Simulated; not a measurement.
# CrF6Rb2Na, PBEsol +U: a self-consistent calculation at fixed positions

Program: an electronic-structure code (development build), plane waves with its own PAW datasets. The cell is a known structure type with other elements put in, then strained and with its atoms displaced. It was generated, and needn't be a real material.

## Input

Lengths are in Å, energies in eV and positions fractional. Keys for the starting density, mixing and convergence are left out.

```yaml
crystal:
  lattice:
    - [-0.013405, 4.230834, 4.230706]
    - [4.12517, -0.028161, 4.245462]
    - [4.043692, 4.164112, 0.053318]
  atoms:
    - { symbol: Cr, position: [0.985831, 0.017716, 0.041331], spin: 3.0 }
    - { symbol: F, position: [0.73677, 0.234238, 0.223002] }
    - { symbol: F, position: [0.248537, 0.753904, 0.222694] }
    - { symbol: F, position: [0.210289, 0.799163, 0.767187] }
    - { symbol: F, position: [0.748676, 0.221506, 0.780437] }
    - { symbol: F, position: [0.207003, 0.286646, 0.767724] }
    - { symbol: F, position: [0.723582, 0.80653, 0.236411] }
    - { symbol: Rb, position: [0.268565, 0.296419, 0.221415] }
    - { symbol: Rb, position: [0.786825, 0.721979, 0.732731] }
    - { symbol: Na, position: [0.504806, 0.532741, 0.483466] }
kpoints:
  mp_grid: { grid: [4, 4, 4], shift: [0.5, 0.5, 0.0] }
magnetization:
  spin_polarized: true
  magnetic_field: -207.79
scf:
  occupations: { method: fermi_dirac }
hamiltonian:
  pseudopotentials: { kind: paw }
  xc: pbesol
  hubbard:
    projectors: all-electron-ortho-atomic
    sites: [{ species: Cr, l: d, u: 7.48, j: 0.58 }]
basis:
  ecutwfc: 420
```

## Result

- Free energy: -16068.1954 eV per cell, -1606.8195 eV per atom (its zero depends on the PAW datasets)
- Energy extrapolated to zero smearing: -16068.1954 eV per cell
- Valence electrons: 83
- k-points at the start of the run: 32
- Spin: collinear
- Total spin moment of the cell: about -3.0 μB

Electrons near each atom are the smooth valence density's integral over a sphere (radii in Å: Cr 1.40, F 0.96, Rb 1.40, Na 1.40). The spheres may overlap, only waves up to 11 Å⁻¹ are summed, and the values aren't ionic charges. The spin moments are the program's own, from other spheres that don't overlap.

| Atom | Electrons | Spin moment, μB |
|---|---|---|
| Cr 1 | 14.33 | -2.13 |
| F 2 | 6.85 | -0.04 |
| F 3 | 6.74 | 0.00 |
| F 4 | 6.71 | 0.00 |
| F 5 | 6.69 | 0.01 |
| F 6 | 6.70 | 0.01 |
| F 7 | 6.72 | 0.01 |
| Rb 8 | 7.50 | 0.00 |
| Rb 9 | 7.50 | 0.00 |
| Na 10 | 8.58 | 0.00 |

Eigenvalues of the Hubbard occupation matrices (spin up; spin down):

- Cr 1 3d: 0.05 0.08 0.09 0.17 0.21; 0.22 0.26 0.98 0.98 0.99

Long-wave Fourier components of the smooth valence density, as the integral over the cell of the density times exp(-iG·r), in electrons:

| h k l | d, Å | Re | Im |
|---|---|---|---|
| 0 1 0 | 4.864 | 5.51 | 0.11 |
| 1 0 0 | 4.840 | 6.05 | 1.39 |
| 1 1 1 | 4.819 | 9.60 | -1.77 |
| 0 0 1 | 4.737 | 9.09 | -3.45 |
| 1 1 0 | 4.211 | 19.3 | 3.45 |
| 1 0 1 | 4.211 | 18.7 | 4.10 |
| 0 1 1 | 4.090 | 18.8 | -7.63 |
| 2 1 1 | 2.992 | 12.2 | -4.58 |
| 1 -1 0 | 2.968 | 11.8 | 5.36 |
| 0 1 -1 | 2.963 | 13.0 | -1.67 |
| 1 2 1 | 2.958 | 13.1 | -0.92 |
| 1 0 -1 | 2.910 | 12.3 | -4.01 |
| 1 1 2 | 2.901 | 12.5 | -7.37 |
| 2 0 1 | 2.551 | -0.47 | -0.61 |

This state isn't known to be the ground state.
